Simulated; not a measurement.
# PdSr2O3, r2SCAN0: a self-consistent calculation at fixed positions

Program: an electronic-structure code (development build), plane waves with its own PAW datasets. The cell is strained, with displaced atoms. It was generated, and needn't be a real material.

## Input

Lengths are in Å, energies in eV and positions fractional. Keys for the starting density, mixing and convergence are left out.

```yaml
crystal:
  lattice:
    - [0.023476, 3.970102, -0.039751]
    - [3.539468, 0.020835, 0.004247]
    - [1.773756, 2.059561, -6.400006]
  atoms:
    - { symbol: Pd, position: [0.498271, 0.992394, 0.985428] }
    - { symbol: Sr, position: [0.154069, 0.63887, 0.706904] }
    - { symbol: Sr, position: [0.895095, 0.377909, 0.284297] }
    - { symbol: O, position: [0.349588, 0.803425, 0.331957] }
    - { symbol: O, position: [0.680124, 0.190397, 0.706369] }
    - { symbol: O, position: [0.071398, 0.97211, 0.021439] }
kpoints:
  mp_grid: { grid: [3, 4, 2], shift: [0, 0, 0] }
magnetization:
  spin_polarized: false
scf:
  occupations: { method: fermi_dirac }
hamiltonian:
  pseudopotentials: { kind: paw }
  xc: r2scan0
basis:
  ecutwfc: 500
```

## Result

The hybrid ran on the mesh above. Its free energy and density were then corrected to a 5×5×3 mesh, by adding the change that an r2SCAN run showed between the two meshes.

- Free energy: -15802.1200 eV per cell, -2633.6867 eV per atom (its zero depends on the PAW datasets)
- Valence electrons: 56
- k-points at the start of the run: 14
- Spin: not polarised

Electrons near each atom are the smooth valence density's integral over a sphere (radii in Å: Pd 1.40, Sr 1.40, O 0.95). The spheres may overlap, only waves up to 11 Å⁻¹ are summed, and the values aren't ionic charges.

| Atom | Electrons |
|---|---|
| Pd 1 | 18.66 |
| Sr 2 | 8.12 |
| Sr 3 | 8.13 |
| O 4 | 5.68 |
| O 5 | 5.82 |
| O 6 | 6.04 |

Long-wave Fourier components of the smooth valence density, as the integral over the cell of the density times exp(-iG·r), in electrons:

| h k l | d, Å | Re | Im |
|---|---|---|---|
| 0 0 1 | 6.381 | 13.4 | 1.05 |
| 1 0 1 | 3.812 | -8.89 | -3.66 |
| 1 0 0 | 3.769 | -6.08 | -3.12 |
| 0 1 0 | 3.413 | 13.4 | 1.96 |
| 0 1 1 | 3.408 | 18.6 | 1.33 |
| 0 0 2 | 3.191 | 1.08 | 2.12 |
| 1 0 2 | 2.932 | -8.04 | -7.21 |
| 1 0 -1 | 2.874 | -5.70 | 1.20 |
| 0 1 -1 | 2.724 | 13.4 | -0.90 |
| 0 1 2 | 2.717 | 14.6 | 3.74 |
| 1 1 1 | 2.657 | -22.0 | -0.26 |
| 1 -1 0 | 2.626 | -22.8 | -0.30 |
| 1 1 2 | 2.463 | -2.25 | -5.01 |
| 1 1 0 | 2.443 | -0.41 | -2.03 |

This state isn't known to be the ground state.
